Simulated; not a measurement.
# O4BrTl2Dy, a composed functional: a self-consistent calculation at fixed positions

Program: an electronic-structure code (development build), plane waves with its own PAW datasets. The cell is a slab in vacuum. It was generated, and needn't be a real material.

## Input

Lengths are in Å, energies in eV and positions fractional. Keys for the starting density, mixing and convergence are left out.

```yaml
crystal:
  lattice:
    - [8.866942, 0.0, 0.0]
    - [-0.140675, -3.796932, 0.0]
    - [0.0, 0.0, 19.16937396]
  atoms:
    - { symbol: O, position: [0.841055, 0.976475, 0.44341563] }
    - { symbol: O, position: [0.870346, 0.434615, 0.5508022] }
    - { symbol: O, position: [0.169496, 0.953829, 0.4565779] }
    - { symbol: O, position: [0.184277, 0.479263, 0.54822485] }
    - { symbol: Br, position: [0.518934, 0.016361, 0.55601529] }
    - { symbol: Tl, position: [0.719102, 0.503497, 0.44803193] }
    - { symbol: Tl, position: [0.318339, 0.507348, 0.46063486] }
    - { symbol: Dy, position: [0.008224, 0.939375, 0.55658437] }
kpoints:
  mp_grid: { grid: [2, 5, 1], shift: [0.5, 0.0, 0.0] }
magnetization:
  spin_polarized: true
scf:
  occupations: { method: fermi_dirac }
hamiltonian:
  pseudopotentials: { kind: paw }
  xc: { exchange: pbe, correlation: lyp }
efield:
  axis: 3
  dipole_correction: true
  amplitude: -0.007
basis:
  ecutwfc: 420
```

## Result

- Free energy: -38507.9649 eV per cell, -4813.4956 eV per atom (its zero depends on the PAW datasets)
- Energy extrapolated to zero smearing: -38507.8410 eV per cell
- Valence electrons: 77
- k-points at the start of the run: 5
- Spin: collinear
- Total spin moment of the cell: about 5.9 μB

Electrons near each atom are the smooth valence density's integral over a sphere (radii in Å: O 0.95, Br 1.40, Tl 1.40, Dy 1.40). The spheres may overlap, only waves up to 11 Å⁻¹ are summed, and the values aren't ionic charges. The spin moments are the program's own, from other spheres that don't overlap.

| Atom | Electrons | Spin moment, μB |
|---|---|---|
| O 1 | 5.50 | 0.02 |
| O 2 | 5.58 | 0.24 |
| O 3 | 5.46 | 0.21 |
| O 4 | 5.56 | 0.35 |
| Br 5 | 5.94 | 0.01 |
| Tl 6 | 11.21 | 0.00 |
| Tl 7 | 11.27 | 0.00 |
| Dy 8 | 17.68 | 4.88 |

Long-wave Fourier components of the smooth valence density, as its integral over the cell times exp(-iG·r), in electrons:

| h k l | d, Å | Re | Im |
|---|---|---|---|
| 0 0 1 | 19.169 | -72.1 | 1.97 |
| 0 0 2 | 9.585 | 58.3 | -3.40 |
| 1 0 0 | 8.861 | 17.3 | -0.67 |
| 1 0 1 | 8.043 | -14.5 | 7.01 |
| 1 0 -1 | 8.043 | -17.9 | -4.94 |
| 1 0 2 | 6.506 | 9.98 | -13.1 |
| 1 0 -2 | 6.506 | 15.9 | 9.08 |
| 0 0 3 | 6.390 | -38.9 | 3.93 |
| 1 0 3 | 5.183 | -4.64 | 17.7 |
| 1 0 -3 | 5.183 | -11.5 | -11.3 |
| 0 0 4 | 4.792 | 17.8 | -3.46 |
| 2 0 0 | 4.430 | -3.79 | 2.61 |
| 2 0 1 | 4.317 | 5.33 | 8.71 |
| 2 0 -1 | 4.317 | 2.47 | -13.7 |

This state isn't known to be the ground state. An open f shell has many self-consistent states, and a run often ends in a higher one.
